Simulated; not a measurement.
# MoF6Rb2, PBE: a self-consistent calculation at fixed positions

Program: an electronic-structure code (development build), plane waves with its own PAW datasets. The cell is a known structure type with other elements put in, then strained and with its atoms displaced. It was generated, and needn't be a real material.

## Input

Lengths are in Å, energies in eV and positions fractional. Keys for the starting density, mixing and convergence are left out.

```yaml
crystal:
  lattice:
    - [2.845103, 5.061931, 0.035111]
    - [-2.980824, 5.140289, 0.03189]
    - [0.002536, 0.030453, 4.617657]
  atoms:
    - { symbol: Mo, position: [0.015803, 0.989965, 0.037152] }
    - { symbol: F, position: [0.304314, 0.864206, 0.256778] }
    - { symbol: F, position: [0.822379, 0.294469, 0.248315] }
    - { symbol: F, position: [0.838846, 0.832813, 0.225896] }
    - { symbol: F, position: [0.150655, 0.166584, 0.761996] }
    - { symbol: F, position: [0.148936, 0.685916, 0.781031] }
    - { symbol: F, position: [0.681079, 0.169677, 0.813135] }
    - { symbol: Rb, position: [0.316884, 0.351538, 0.273303] }
    - { symbol: Rb, position: [0.653156, 0.67429, 0.712071] }
kpoints:
  mp_grid: { grid: [4, 4, 4], shift: [0.0, 0.0, 0.5] }
magnetization:
  spin_polarized: false
scf:
  occupations: { method: fermi_dirac }
  lower_state_search: "off"
hamiltonian:
  pseudopotentials: { kind: paw }
  xc: pbe
basis:
  ecutwfc: 420
```

## Result

- Free energy: -16346.8636 eV per cell, -1816.3182 eV per atom (its zero depends on the PAW datasets)
- Energy extrapolated to zero smearing: -16346.6889 eV per cell
- Valence electrons: 74
- k-points at the start of the run: 32
- Spin: not polarised

Electrons near each atom are the smooth valence density's integral over a sphere (radii in Å: Mo 1.40, F 0.96, Rb 1.40). The spheres may overlap, only waves up to 11 Å⁻¹ are summed, and the values aren't ionic charges.

| Atom | Electrons |
|---|---|
| Mo 1 | 13.84 |
| F 2 | 6.82 |
| F 3 | 6.78 |
| F 4 | 6.76 |
| F 5 | 6.71 |
| F 6 | 6.73 |
| F 7 | 6.74 |
| Rb 8 | 7.49 |
| Rb 9 | 7.48 |

Long-wave Fourier components of the smooth valence density, as its integral over the cell times exp(-iG·r), in electrons:

| h k l | d, Å | Re | Im |
|---|---|---|---|
| 0 1 0 | 5.117 | 13.4 | 0.11 |
| 1 1 0 | 5.099 | 13.9 | 0.22 |
| 1 0 0 | 5.000 | 13.4 | -1.01 |
| 0 0 1 | 4.617 | 12.6 | -2.89 |
| 1 1 1 | 3.445 | 11.0 | 0.91 |
| 0 1 1 | 3.437 | 10.6 | -3.78 |
| 0 1 -1 | 3.419 | 9.95 | 2.31 |
| 1 0 1 | 3.405 | 10.4 | -1.15 |
| 1 1 -1 | 3.401 | 9.84 | 5.96 |
| 1 0 -1 | 3.380 | 8.88 | 2.51 |
| 1 2 0 | 2.971 | 5.50 | -4.76 |
| 1 -1 0 | 2.912 | 4.95 | -1.36 |
| 2 1 0 | 2.902 | 4.34 | 1.85 |
| 0 2 0 | 2.558 | -12.6 | 1.01 |

This state isn't known to be the ground state.
